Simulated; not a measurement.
# Zr8Br8I, a composed functional: a self-consistent calculation at fixed positions

Program: an electronic-structure code (development build), plane waves with its own PAW datasets. The cell is a crystal's, with a point defect. It was generated, and needn't be a real material.

## Input

Lengths are in Å, energies in eV and positions fractional. Keys for the starting density, mixing and convergence are left out.

```yaml
crystal:
  lattice:
    - [7.493022, 0.086256, -0.020576]
    - [-3.671811, 6.372942, 0.037481]
    - [-1.888285, 1.089716, 9.906279]
  atoms:
    - { symbol: Zr, position: [0.088719, 0.398493, 0.623499] }
    - { symbol: Zr, position: [0.104002, 0.895279, 0.629548] }
    - { symbol: Zr, position: [0.61141, 0.399024, 0.625473] }
    - { symbol: Zr, position: [0.618748, 0.906272, 0.631239] }
    - { symbol: Zr, position: [0.406578, 0.110833, 0.374018] }
    - { symbol: Zr, position: [0.396856, 0.592936, 0.370634] }
    - { symbol: Zr, position: [0.906371, 0.112131, 0.378535] }
    - { symbol: Zr, position: [0.900043, 0.59412, 0.369879] }
    - { symbol: Br, position: [0.198396, 0.313363, 0.175154] }
    - { symbol: Br, position: [0.192843, 0.790346, 0.177008] }
    - { symbol: Br, position: [0.694743, 0.299026, 0.177845] }
    - { symbol: Br, position: [0.699904, 0.797486, 0.177962] }
    - { symbol: Br, position: [0.303668, 0.202829, 0.828833] }
    - { symbol: Br, position: [0.303622, 0.700372, 0.825097] }
    - { symbol: Br, position: [0.80675, 0.206193, 0.826416] }
    - { symbol: Br, position: [0.814502, 0.704251, 0.819639] }
    - { symbol: I, position: [0.022051, 0.55888, 0.956728] }
kpoints:
  mp_grid: { grid: [3, 3, 2], shift: [0.5, 0.5, 0.5] }
magnetization:
  spin_polarized: false
scf:
  occupations: { method: cold, width: 0.0316 }
  lower_state_search: "off"
hamiltonian:
  pseudopotentials: { kind: paw }
  xc: { exchange: { rpw86: 0.5, rpbe: 0.5 }, correlation: lda }
basis:
  ecutwfc: 420
```

## Result

- Free energy: -64368.4631 eV per cell, -3786.3802 eV per atom (its zero depends on the PAW datasets)
- Energy extrapolated to zero smearing: -64368.4638 eV per cell
- Valence electrons: 169
- k-points at the start of the run: 9
- Spin: not polarised

Electrons near each atom are the smooth valence density's integral over a sphere (radii in Å: Zr 1.40, Br 1.40, I 1.40). The spheres may overlap, only waves up to 11 Å⁻¹ are summed, and the values aren't ionic charges.

| Atom | Electrons |
|---|---|
| Zr 1 | 9.82 |
| Zr 2 | 9.81 |
| Zr 3 | 9.81 |
| Zr 4 | 9.84 |
| Zr 5 | 9.79 |
| Zr 6 | 9.79 |
| Zr 7 | 9.80 |
| Zr 8 | 9.82 |
| Br 9 | 6.16 |
| Br 10 | 6.20 |
| Br 11 | 6.17 |
| Br 12 | 6.14 |
| Br 13 | 6.12 |
| Br 14 | 6.36 |
| Br 15 | 6.23 |
| Br 16 | 6.38 |
| I 17 | 15.58 |

Long-wave Fourier components of the smooth valence density, as its integral over the cell times exp(-iG·r), in electrons:

| h k l | d, Å | Re | Im |
|---|---|---|---|
| 0 0 1 | 9.896 | -23.4 | 4.28 |
| 1 0 0 | 6.496 | 16.9 | -0.50 |
| 0 1 0 | 6.372 | -16.0 | 3.57 |
| 1 -1 0 | 6.249 | -16.1 | -3.56 |
| 1 -1 -1 | 5.901 | -14.4 | 1.07 |
| 1 0 -1 | 5.727 | 13.6 | -8.52 |
| 0 1 1 | 5.664 | -14.7 | 5.44 |
| 1 0 1 | 5.176 | 11.4 | 1.53 |
| 0 1 -1 | 5.095 | -9.82 | 7.60 |
| 0 0 2 | 4.948 | -13.0 | 7.26 |
| 1 -1 1 | 4.827 | -10.9 | -6.77 |
| 1 -1 -2 | 4.374 | -12.1 | 3.90 |
| 1 0 -2 | 4.163 | 8.29 | -7.45 |
| 0 1 2 | 4.148 | -10.2 | -4.86 |

This state isn't known to be the ground state.
